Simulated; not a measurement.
# Ba2Mn2Cl8, a composed functional: a self-consistent calculation at fixed positions

Program: an electronic-structure code (development build), plane waves with its own PAW datasets. The cell is a known structure type with other elements put in, then strained and with its atoms displaced. It was generated, and needn't be a real material.

## Input

Lengths are in Å, energies in eV and positions fractional. Keys for the starting density, mixing and convergence are left out.

```yaml
crystal:
  lattice:
    - [5.094415, 0.000547, 0.003906]
    - [2.546229, -9.207753, 0.004488]
    - [-0.005553, 0.002014, -7.23959]
  atoms:
    - { symbol: Ba, position: [0.86551, 0.317944, 0.545324] }
    - { symbol: Ba, position: [0.183352, 0.671975, 0.049478] }
    - { symbol: Mn, position: [0.381874, 0.15716, 0.998283] }
    - { symbol: Mn, position: [0.566012, 0.836779, 0.510627] }
    - { symbol: Cl, position: [0.361219, 0.312778, 0.287056] }
    - { symbol: Cl, position: [0.659676, 0.667155, 0.762858] }
    - { symbol: Cl, position: [0.317099, 0.413384, 0.803985] }
    - { symbol: Cl, position: [0.704107, 0.598511, 0.297277] }
    - { symbol: Cl, position: [0.471032, 0.079543, 0.686596] }
    - { symbol: Cl, position: [0.537932, 0.925216, 0.174276] }
    - { symbol: Cl, position: [0.923571, 0.147973, 0.986681] }
    - { symbol: Cl, position: [0.085039, 0.8414, 0.489534] }
kpoints:
  mp_grid: { grid: [4, 2, 3], shift: [0.0, 0.0, 0.5] }
magnetization:
  spin_polarized: false
scf:
  occupations: { method: gaussian, width: 0.1355 }
  lower_state_search: "off"
hamiltonian:
  pseudopotentials: { kind: paw }
  xc: { exchange: { slater: 0.59, rpbe: 0.41 }, correlation: lda }
basis:
  ecutwfc: 420
```

## Result

- Free energy: -28070.4339 eV per cell, -2339.2028 eV per atom (its zero depends on the PAW datasets)
- Energy extrapolated to zero smearing: -28070.3163 eV per cell
- Valence electrons: 106
- k-points at the start of the run: 14
- Spin: not polarised

Electrons near each atom are the smooth valence density's integral over a sphere (radii in Å: Ba 1.40, Mn 1.40, Cl 1.28). The spheres may overlap, only waves up to 11 Å⁻¹ are summed, and the values aren't ionic charges.

| Atom | Electrons |
|---|---|
| Ba 1 | 7.28 |
| Ba 2 | 7.29 |
| Mn 3 | 14.11 |
| Mn 4 | 14.04 |
| Cl 5 | 6.21 |
| Cl 6 | 6.22 |
| Cl 7 | 6.22 |
| Cl 8 | 6.22 |
| Cl 9 | 6.21 |
| Cl 10 | 6.19 |
| Cl 11 | 6.20 |
| Cl 12 | 6.18 |

Long-wave Fourier components of the smooth valence density, as its integral over the cell times exp(-iG·r), in electrons:

| h k l | d, Å | Re | Im |
|---|---|---|---|
| 0 1 0 | 9.208 | 10.0 | 0.18 |
| 0 0 1 | 7.240 | -0.28 | 1.25 |
| 0 1 -1 | 5.693 | -3.58 | -18.1 |
| 0 1 1 | 5.690 | 5.23 | -18.1 |
| 1 0 0 | 4.910 | -25.8 | -3.84 |
| 1 1 0 | 4.910 | -24.6 | -4.22 |
| 0 2 0 | 4.604 | -17.7 | -2.40 |
| 1 1 -1 | 4.066 | -1.08 | 14.7 |
| 1 0 -1 | 4.066 | 1.24 | -16.4 |
| 1 0 1 | 4.061 | 0.51 | -17.9 |
| 1 1 1 | 4.060 | -0.08 | 14.1 |
| 1 -1 0 | 3.921 | 1.18 | 0.52 |
| 1 2 0 | 3.920 | -2.23 | 0.30 |
| 0 2 -1 | 3.886 | -0.87 | -33.5 |

This state isn't known to be the ground state.
